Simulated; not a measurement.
# La2CoP4, CAM-B3LYP: a self-consistent calculation at fixed positions

Program: an electronic-structure code (development build), plane waves with its own PAW datasets. The cell is a known structure type with other elements put in, then strained and with its atoms displaced. It was generated, and needn't be a real material.

## Input

Lengths are in Å, energies in eV and positions fractional. Keys for the starting density, mixing and convergence are left out.

```yaml
crystal:
  lattice:
    - [0.001469, 4.392347, 0.012427]
    - [4.411007, 0.001469, 0.006221]
    - [2.196071, 2.176599, -7.196897]
  atoms:
    - { symbol: La, position: [0.385129, 0.3684, 0.268229] }
    - { symbol: La, position: [0.625954, 0.650817, 0.728825] }
    - { symbol: Co, position: [0.037688, 0.021162, 0.976942] }
    - { symbol: P, position: [0.487131, 0.004408, 0.000986] }
    - { symbol: P, position: [0.005565, 0.527041, 0.008374] }
    - { symbol: P, position: [0.169646, 0.184778, 0.648782] }
    - { symbol: P, position: [0.819568, 0.803029, 0.349447] }
kpoints:
  mp_grid: { grid: [3, 3, 2], shift: [0, 0, 0] }
magnetization:
  spin_polarized: false
scf:
  occupations: { method: fermi_dirac }
hamiltonian:
  pseudopotentials: { kind: paw }
  xc: cam_b3lyp
basis:
  ecutwfc: 420
```

## Result

The hybrid ran on the mesh above. Its free energy and density were then corrected to a 4×4×3 mesh, by adding the change that a BLYP run showed between the two meshes.

- Free energy: -20723.4748 eV per cell, -2960.4964 eV per atom (its zero depends on the PAW datasets)
- Valence electrons: 59
- k-points at the start of the run: 10
- Spin: not polarised

Electrons near each atom are the smooth valence density's integral over a sphere (radii in Å: La 1.40, Co 1.39, P 1.39). The spheres may overlap, only waves up to 11 Å⁻¹ are summed, and the values aren't ionic charges.

| Atom | Electrons |
|---|---|
| La 1 | 8.25 |
| La 2 | 8.21 |
| Co 3 | 17.45 |
| P 4 | 4.90 |
| P 5 | 4.85 |
| P 6 | 4.53 |
| P 7 | 4.43 |

Long-wave Fourier components of the smooth valence density, as its integral over the cell times exp(-iG·r), in electrons:

| h k l | d, Å | Re | Im |
|---|---|---|---|
| 0 0 1 | 7.206 | 17.0 | 2.01 |
| 0 1 0 | 4.221 | 8.65 | -0.96 |
| 0 1 1 | 4.215 | 9.17 | 1.38 |
| 1 0 0 | 4.208 | 7.77 | -3.38 |
| 1 0 1 | 4.195 | 9.81 | -1.48 |
| 0 0 2 | 3.603 | 6.52 | 3.44 |
| 0 1 -1 | 3.254 | 16.1 | -4.08 |
| 1 0 -1 | 3.251 | 14.8 | -5.56 |
| 0 1 2 | 3.245 | 15.9 | 2.10 |
| 1 0 2 | 3.233 | 16.7 | -0.10 |
| 1 1 1 | 3.113 | 21.0 | -2.93 |
| 1 -1 0 | 3.111 | 21.1 | -1.70 |
| 1 1 0 | 2.864 | 5.66 | -4.41 |
| 1 -1 -1 | 2.859 | 7.18 | -3.59 |

This state isn't known to be the ground state.
